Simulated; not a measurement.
# YRu2, a composed functional +U: a self-consistent calculation at fixed positions

Program: an electronic-structure code (development build), plane waves with its own PAW datasets. The cell is a known structure type with other elements put in, then strained and with its atoms displaced. It was generated, and needn't be a real material.

## Input

Lengths are in Å, energies in eV and positions fractional. Keys for the starting density, mixing and convergence are left out.

```yaml
crystal:
  lattice:
    - [0.00031, 2.961173, 2.960979]
    - [2.963088, -0.000138, 2.961427]
    - [2.96212, 2.960653, 0.00083]
  atoms:
    - { symbol: "Y", position: [0.001022, 0.999064, 0.00273] }
    - { symbol: Ru, position: [0.23268, 0.258262, 0.250632] }
    - { symbol: Ru, position: [0.738874, 0.752281, 0.766532] }
kpoints:
  mp_grid: { grid: [5, 5, 5], shift: [0.0, 0.0, 0.0] }
magnetization:
  spin_polarized: false
scf:
  occupations: { method: methfessel_paxton, width: 0.076 }
  lower_state_search: "off"
hamiltonian:
  pseudopotentials: { kind: paw }
  xc: { exchange: { pbe: 0.33, rpbe: 0.67 }, correlation: pbe }
  hubbard:
    projectors: all-electron-ortho-atomic
    sites: [{ species: Ru, l: d, u_eff: 3.76 }]
basis:
  ecutwfc: 420
```

## Result

- Free energy: -15609.7689 eV per cell, -5203.2563 eV per atom (its zero depends on the PAW datasets)
- Energy extrapolated to zero smearing: -15609.7691 eV per cell
- Valence electrons: 43
- k-points at the start of the run: 63
- Spin: not polarised

Electrons near each atom are the smooth valence density's integral over a sphere (radii in Å: Y 1.40, Ru 1.40). The spheres may overlap, only waves up to 11 Å⁻¹ are summed, and the values aren't ionic charges.

| Atom | Electrons |
|---|---|
| Y 1 | 9.79 |
| Ru 2 | 15.43 |
| Ru 3 | 15.43 |

Eigenvalues of the Hubbard occupation matrices (for one spin):

- Ru 2 4d: 0.63 0.63 0.85 0.85 0.86
- Ru 3 4d: 0.63 0.63 0.85 0.86 0.86

Long-wave Fourier components of the smooth valence density, as its integral over the cell times exp(-iG·r), in electrons:

| h k l | d, Å | Re | Im |
|---|---|---|---|
| 0 1 0 | 3.420 | 5.68 | 0.05 |
| 1 1 1 | 3.420 | 4.98 | -0.11 |
| 1 0 0 | 3.419 | 6.52 | -0.01 |
| 0 0 1 | 3.419 | 7.19 | -0.16 |
| 0 1 1 | 2.962 | -13.9 | 1.62 |
| 1 0 1 | 2.961 | -13.9 | -0.81 |
| 1 1 0 | 2.961 | -14.0 | -1.09 |
| 1 2 1 | 2.095 | 15.7 | -0.43 |
| 1 -1 0 | 2.095 | 15.7 | 1.51 |
| 1 1 2 | 2.094 | 15.7 | -0.76 |
| 2 1 1 | 2.094 | 15.7 | 1.08 |
| 1 0 -1 | 2.094 | 15.6 | 1.85 |
| 0 1 -1 | 2.094 | 15.7 | 0.33 |
| 0 2 1 | 1.786 | 2.00 | 0.00 |

This state isn't known to be the ground state.
